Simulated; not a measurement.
# Li4Fe4O8, PBE +U: a self-consistent calculation at fixed positions

Program: an electronic-structure code (development build), plane waves with its own PAW datasets. The cell is a known structure type with other elements put in, at an estimated volume. It was generated, and needn't be a real material. It carries a charge of -1 e.

## Input

Lengths are in Å, energies in eV and positions fractional. Keys for the starting density, mixing and convergence are left out.

```yaml
crystal:
  lattice:
    - [4.50832023, 5.66940527, 0.0]
    - [0.0, 5.66940527, 2.76767884]
    - [4.50832023, 0.0, 2.76767884]
  atoms:
    - { symbol: Li, position: [0.05805, 0.05805, 0.19195] }
    - { symbol: Li, position: [0.55805, 0.55805, 0.69195] }
    - { symbol: Li, position: [0.44195, 0.44195, 0.30805] }
    - { symbol: Li, position: [0.94195, 0.94195, 0.80805] }
    - { symbol: Fe, position: [0.317385, 0.317385, 0.932615], spin: 4.0 }
    - { symbol: Fe, position: [0.817385, 0.817385, 0.432615], spin: -4.0 }
    - { symbol: Fe, position: [0.182615, 0.182615, 0.567385], spin: 4.0 }
    - { symbol: Fe, position: [0.682615, 0.682615, 0.067385], spin: -4.0 }
    - { symbol: O, position: [0.32115, 0.82115, 0.42885] }
    - { symbol: O, position: [0.82115, 0.32115, 0.92885] }
    - { symbol: O, position: [0.17885, 0.67885, 0.07115] }
    - { symbol: O, position: [0.67885, 0.17885, 0.57115] }
    - { symbol: O, position: [0.04965, 0.54965, 0.70035] }
    - { symbol: O, position: [0.54965, 0.04965, 0.20035] }
    - { symbol: O, position: [0.45035, 0.95035, 0.79965] }
    - { symbol: O, position: [0.95035, 0.45035, 0.29965] }
kpoints:
  mp_grid: { grid: [4, 4, 4], shift: [0.0, 0.0, 0.0] }
magnetization:
  spin_polarized: true
scf:
  occupations: { method: fermi_dirac }
hamiltonian:
  pseudopotentials: { kind: paw }
  xc: pbe
  hubbard:
    projectors: all-electron-ortho-atomic
    sites: [{ species: Fe, l: d, u_eff: 1.16 }]
total_charge: -1
basis:
  ecutwfc: 420
```

## Result

- Free energy: -23271.0769 eV per cell, -1454.4423 eV per atom (its zero depends on the PAW datasets)
- Energy extrapolated to zero smearing: -23270.9871 eV per cell
- Valence electrons: 125
- k-points at the start of the run: 36 (the crystal's symmetry wasn't imposed)
- Spin: collinear
- Total spin moment of the cell: about 0.9 μB

Electrons near each atom are the smooth valence density's integral over a sphere (radii in Å: Li 1.40, Fe 1.40, O 0.95). The spheres may overlap, only waves up to 11 Å⁻¹ are summed, and the values aren't ionic charges. The spin moments are the program's own, from other spheres that don't overlap.

| Atom | Electrons | Spin moment, μB |
|---|---|---|
| Li 1 | 3.42 | 0.00 |
| Li 2 | 3.43 | 0.00 |
| Li 3 | 3.42 | 0.00 |
| Li 4 | 3.43 | 0.00 |
| Fe 5 | 16.60 | 2.41 |
| Fe 6 | 16.64 | -2.03 |
| Fe 7 | 16.60 | 2.41 |
| Fe 8 | 16.64 | -2.03 |
| O 9 | 5.77 | -0.05 |
| O 10 | 5.77 | 0.05 |
| O 11 | 5.77 | 0.05 |
| O 12 | 5.77 | -0.05 |
| O 13 | 5.74 | -0.01 |
| O 14 | 5.75 | 0.04 |
| O 15 | 5.75 | 0.04 |
| O 16 | 5.74 | -0.01 |

Long-wave Fourier components of the smooth valence density, as the integral over the cell of the density times exp(-iG·r), in electrons:

| h k l | d, Å | Re | Im |
|---|---|---|---|
| 1 1 0 | 5.669 | -34.4 | 0.00 |
| 0 0 1 | 4.355 | -0.04 | -0.02 |
| 0 1 0 | 4.355 | -0.01 | 0.05 |
| 1 0 0 | 4.355 | 0.01 | 0.05 |
| 1 1 1 | 4.355 | -0.04 | -0.02 |
| 0 1 -1 | 3.529 | -35.2 | -0.02 |
| 2 1 1 | 3.529 | 35.2 | -0.02 |
| 1 2 0 | 2.950 | 0.05 | 0.00 |
| 2 1 0 | 2.950 | -0.05 | 0.00 |
| 2 2 0 | 2.835 | -2.82 | 0.00 |
| 1 0 2 | 2.572 | -0.01 | 0.07 |
| 1 -1 1 | 2.572 | -0.02 | -0.06 |
| 2 0 1 | 2.572 | -0.02 | -0.06 |
| 2 1 2 | 2.572 | 0.01 | -0.07 |

This state isn't known to be the ground state.
